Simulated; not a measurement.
# Ir2FeC6N6, r2SCAN: a self-consistent calculation at fixed positions

Program: an electronic-structure code (development build), plane waves with its own PAW datasets. The cell is a slab in vacuum. It was generated, and needn't be a real material.

## Input

Lengths are in Å, energies in eV and positions fractional. Keys for the starting density, mixing and convergence are left out.

```yaml
crystal:
  lattice:
    - [7.215345, 0.0, 0.0]
    - [-3.31102, -6.31002, 0.0]
    - [0.0, 0.0, 15.136293]
  atoms:
    - { symbol: Ir, position: [0.468058, 0.531941, 0.038271] }
    - { symbol: Ir, position: [0.480287, 0.556183, 0.329773] }
    - { symbol: Fe, position: [0.808928, 0.215387, 0.232932] }
    - { symbol: C, position: [0.680166, 0.340125, 0.158428] }
    - { symbol: C, position: [0.679802, 0.954667, 0.156738] }
    - { symbol: C, position: [0.935431, 0.092329, 0.306596] }
    - { symbol: C, position: [0.942334, 0.476161, 0.30643] }
    - { symbol: C, position: [0.06497, 0.341123, 0.15955] }
    - { symbol: C, position: [0.55946, 0.089175, 0.309137] }
    - { symbol: "N", position: [0.60047, 0.414736, 0.112077] }
    - { symbol: "N", position: [0.59879, 0.792624, 0.109623] }
    - { symbol: "N", position: [0.01924, 0.013435, 0.354785] }
    - { symbol: "N", position: [0.020515, 0.631508, 0.350662] }
    - { symbol: "N", position: [0.218933, 0.406206, 0.112711] }
    - { symbol: "N", position: [0.400716, 0.010877, 0.352664] }
kpoints:
  mp_grid: { grid: [3, 3, 1], shift: [0.0, 0.5, 0.0] }
magnetization:
  spin_polarized: false
scf:
  occupations: { method: fermi_dirac, width: 0.1318 }
  lower_state_search: "off"
hamiltonian:
  pseudopotentials: { kind: paw }
  xc: r2scan
basis:
  ecutwfc: 500
```

## Result

- Free energy: -32179.7993 eV per cell, -2145.3200 eV per atom (its zero depends on the PAW datasets)
- Energy extrapolated to zero smearing: -32179.2926 eV per cell
- Valence electrons: 104
- k-points at the start of the run: 5
- Spin: not polarised

Electrons near each atom are the smooth valence density's integral over a sphere (radii in Å: Ir 1.40, Fe 1.40, C 1.06, N 1.02). The spheres may overlap, only waves up to 11 Å⁻¹ are summed, and the values aren't ionic charges.

| Atom | Electrons |
|---|---|
| Ir 1 | 16.12 |
| Ir 2 | 15.18 |
| Fe 3 | 16.91 |
| C 4 | 4.53 |
| C 5 | 4.20 |
| C 6 | 4.37 |
| C 7 | 4.49 |
| C 8 | 4.35 |
| C 9 | 4.42 |
| N 10 | 5.46 |
| N 11 | 5.25 |
| N 12 | 5.03 |
| N 13 | 5.16 |
| N 14 | 5.34 |
| N 15 | 5.10 |

Long-wave Fourier components of the smooth valence density, as its integral over the cell times exp(-iG·r), in electrons:

| h k l | d, Å | Re | Im |
|---|---|---|---|
| 0 0 1 | 15.136 | 14.1 | -76.4 |
| 0 0 2 | 7.568 | -23.5 | -0.41 |
| 1 0 0 | 6.389 | -21.1 | 14.7 |
| 0 1 0 | 6.310 | -23.1 | -13.2 |
| 1 -1 0 | 6.136 | 8.88 | 23.9 |
| 1 0 1 | 5.886 | 0.69 | 11.2 |
| 1 0 -1 | 5.886 | -31.5 | -3.37 |
| 0 1 1 | 5.824 | -31.5 | 5.47 |
| 0 1 -1 | 5.824 | -1.45 | -13.8 |
| 1 -1 1 | 5.686 | 28.1 | 14.9 |
| 1 -1 -1 | 5.686 | -6.61 | 8.27 |
| 0 0 3 | 5.045 | 24.0 | -7.98 |
| 1 0 2 | 4.882 | -5.23 | -10.7 |
| 1 0 -2 | 4.882 | -23.2 | -23.7 |

This state isn't known to be the ground state.
